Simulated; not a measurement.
# CaCrO3, PBE with spin-orbit coupling: a self-consistent calculation at fixed positions

Program: an electronic-structure code (development build), plane waves with its own PAW datasets. The cell is a known structure type with other elements put in, at an estimated volume. It was generated, and needn't be a real material.

## Input

Lengths are in Å, energies in eV and positions fractional. Keys for the starting density, mixing and convergence are left out.

```yaml
crystal:
  lattice:
    - [2.589462, 2.620719, 0.0]
    - [2.589462, -2.620719, 0.0]
    - [0.0, 0.0, -3.689324]
  atoms:
    - { symbol: Ca, position: [0.5, 0.5, 0.0] }
    - { symbol: Cr, position: [0.0, 0.0, 0.5], spin: 3, spin_axis: [0.0, 0.0, -1.0] }
    - { symbol: O, position: [0.0, 0.0, 0.0] }
    - { symbol: O, position: [0.5, 0.0, 0.5] }
    - { symbol: O, position: [0.0, 0.5, 0.5] }
kpoints:
  mp_grid: { grid: [5, 5, 5], shift: [0.0, 0.0, 0.0] }
magnetization:
  noncollinear: true
  spin_orbit: true
scf:
  occupations: { method: cold, width: 0.2696 }
hamiltonian:
  pseudopotentials: { kind: paw_fr }
  xc: pbe
basis:
  ecutwfc: 420
```

## Result

- Free energy: -6901.1923 eV per cell, -1380.2385 eV per atom (its zero depends on the PAW datasets)
- Energy extrapolated to zero smearing: -6901.1710 eV per cell
- Valence electrons: 42
- k-points at the start of the run: 27
- Spin: spinor wavefunctions
- Total spin moment of the cell: about (0.0, 0.0, -1.7) μB

Electrons near each atom are the smooth valence density's integral over a sphere (radii in Å: Ca 1.40, Cr 1.40, O 0.95). The spheres may overlap, only waves up to 11 Å⁻¹ are summed, and the values aren't ionic charges. The spin moments are the program's own, under a smooth weight round each atom that overlaps its neighbours', so an atom can show some of a neighbour's spin and they needn't add up to the total.

| Atom | Electrons | Spin moment (x, y, z), μB |
|---|---|---|
| Ca 1 | 8.48 | 0.00, 0.00, -0.01 |
| Cr 2 | 15.53 | 0.00, 0.00, -1.44 |
| O 3 | 5.80 | 0.00, 0.00, -0.26 |
| O 4 | 5.80 | 0.00, 0.00, -0.26 |
| O 5 | 5.80 | 0.00, 0.00, -0.26 |

Long-wave Fourier components of the smooth valence density, as the integral over the cell of the density times exp(-iG·r), in electrons:

| h k l | d, Å | Re | Im |
|---|---|---|---|
| 0 0 1 | 3.689 | -8.82 | 0.00 |
| 0 1 0 | 3.684 | 8.82 | 0.00 |
| 1 0 0 | 3.684 | 8.82 | 0.00 |
| 1 -1 0 | 2.621 | 9.26 | 0.00 |
| 0 1 1 | 2.607 | -9.22 | 0.00 |
| 0 1 -1 | 2.607 | -9.22 | 0.00 |
| 1 0 1 | 2.607 | -9.22 | 0.00 |
| 1 0 -1 | 2.607 | -9.22 | 0.00 |
| 1 1 0 | 2.590 | 9.16 | 0.00 |
| 1 -1 1 | 2.136 | 6.86 | 0.00 |
| 1 -1 -1 | 2.136 | 6.86 | 0.00 |
| 1 1 1 | 2.119 | 6.78 | 0.00 |
| 1 1 -1 | 2.119 | 6.78 | 0.00 |
| 0 0 2 | 1.845 | 17.2 | 0.00 |

This state isn't known to be the ground state.
